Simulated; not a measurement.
# La4Se8V4O4C, PBE: a self-consistent calculation at fixed positions

Program: an electronic-structure code (development build), plane waves with its own PAW datasets. The cell is a crystal's, with a point defect. It was generated, and needn't be a real material.

## Input

Lengths are in Å, energies in eV and positions fractional. Keys for the starting density, mixing and convergence are left out.

```yaml
crystal:
  lattice:
    - [0.011969, 7.862406, 0.047179]
    - [6.136479, -1.956582, -0.038545]
    - [0.068134, -0.051172, -8.651767]
  atoms:
    - { symbol: La, position: [0.116396, 0.459771, 0.80548] }
    - { symbol: La, position: [0.615322, 0.456361, 0.815283] }
    - { symbol: La, position: [0.392279, 0.544961, 0.20191] }
    - { symbol: La, position: [0.890542, 0.556888, 0.202499] }
    - { symbol: Se, position: [0.478185, 0.894546, 0.807582] }
    - { symbol: Se, position: [0.986088, 0.918838, 0.798533] }
    - { symbol: Se, position: [0.032054, 0.09623, 0.200691] }
    - { symbol: Se, position: [0.537475, 0.095921, 0.193827] }
    - { symbol: Se, position: [0.326353, 0.276162, 0.535714] }
    - { symbol: Se, position: [0.812754, 0.277622, 0.5404] }
    - { symbol: Se, position: [0.165034, 0.717865, 0.460769] }
    - { symbol: Se, position: [0.685483, 0.702964, 0.460224] }
    - { symbol: V, position: [0.253494, 0.0198, 0.010246] }
    - { symbol: V, position: [0.758643, 0.019141, 0.009363] }
    - { symbol: V, position: [0.001127, 0.982573, 0.491636] }
    - { symbol: V, position: [0.505997, 0.013771, 0.50679] }
    - { symbol: O, position: [0.334736, 0.325393, 0.949817] }
    - { symbol: O, position: [0.83181, 0.32222, 0.938341] }
    - { symbol: O, position: [0.160913, 0.673687, 0.049807] }
    - { symbol: O, position: [0.662537, 0.688558, 0.042412] }
    - { symbol: C, position: [0.240154, 0.046483, 0.715809] }
kpoints:
  mp_grid: { grid: [3, 3, 2], shift: [0.5, 0.5, 0.0] }
magnetization:
  spin_polarized: false
scf:
  occupations: { method: fermi_dirac }
  lower_state_search: "off"
hamiltonian:
  pseudopotentials: { kind: paw }
  xc: pbe
basis:
  ecutwfc: 420
```

## Result

- Free energy: -82942.6001 eV per cell, -3949.6476 eV per atom (its zero depends on the PAW datasets)
- Energy extrapolated to zero smearing: -82942.1723 eV per cell
- Valence electrons: 252
- k-points at the start of the run: 10
- Spin: not polarised

Electrons near each atom are the smooth valence density's integral over a sphere (radii in Å: La 1.40, Se 1.40, V 1.40, O 0.95, C 1.06). The spheres may overlap, only waves up to 11 Å⁻¹ are summed, and the values aren't ionic charges.

| Atom | Electrons |
|---|---|
| La 1 | 8.13 |
| La 2 | 8.18 |
| La 3 | 8.11 |
| La 4 | 8.14 |
| Se 5 | 15.02 |
| Se 6 | 15.18 |
| Se 7 | 15.11 |
| Se 8 | 15.08 |
| Se 9 | 15.14 |
| Se 10 | 15.05 |
| Se 11 | 15.09 |
| Se 12 | 15.05 |
| V 13 | 12.19 |
| V 14 | 12.24 |
| V 15 | 12.01 |
| V 16 | 11.89 |
| O 17 | 5.69 |
| O 18 | 5.68 |
| O 19 | 5.63 |
| O 20 | 5.65 |
| C 21 | 3.48 |

Long-wave Fourier components of the smooth valence density, as its integral over the cell times exp(-iG·r), in electrons:

| h k l | d, Å | Re | Im |
|---|---|---|---|
| 0 0 1 | 8.651 | -5.34 | 1.87 |
| 1 0 0 | 7.494 | 1.21 | -1.94 |
| 0 1 0 | 6.139 | 43.2 | -3.37 |
| 1 0 -1 | 5.686 | -5.71 | 0.55 |
| 1 -1 0 | 5.661 | 2.62 | -7.54 |
| 1 0 1 | 5.643 | 1.67 | -1.88 |
| 0 1 1 | 5.036 | 5.74 | 0.11 |
| 0 1 -1 | 4.978 | 7.98 | -4.12 |
| 1 -1 -1 | 4.775 | -1.98 | 7.79 |
| 1 -1 1 | 4.700 | 0.73 | 6.58 |
| 0 0 2 | 4.325 | 40.0 | -0.46 |
| 1 1 0 | 4.171 | 1.55 | -0.30 |
| 1 1 1 | 3.763 | 4.94 | -2.22 |
| 1 0 -2 | 3.759 | -0.86 | 1.96 |

This state isn't known to be the ground state.
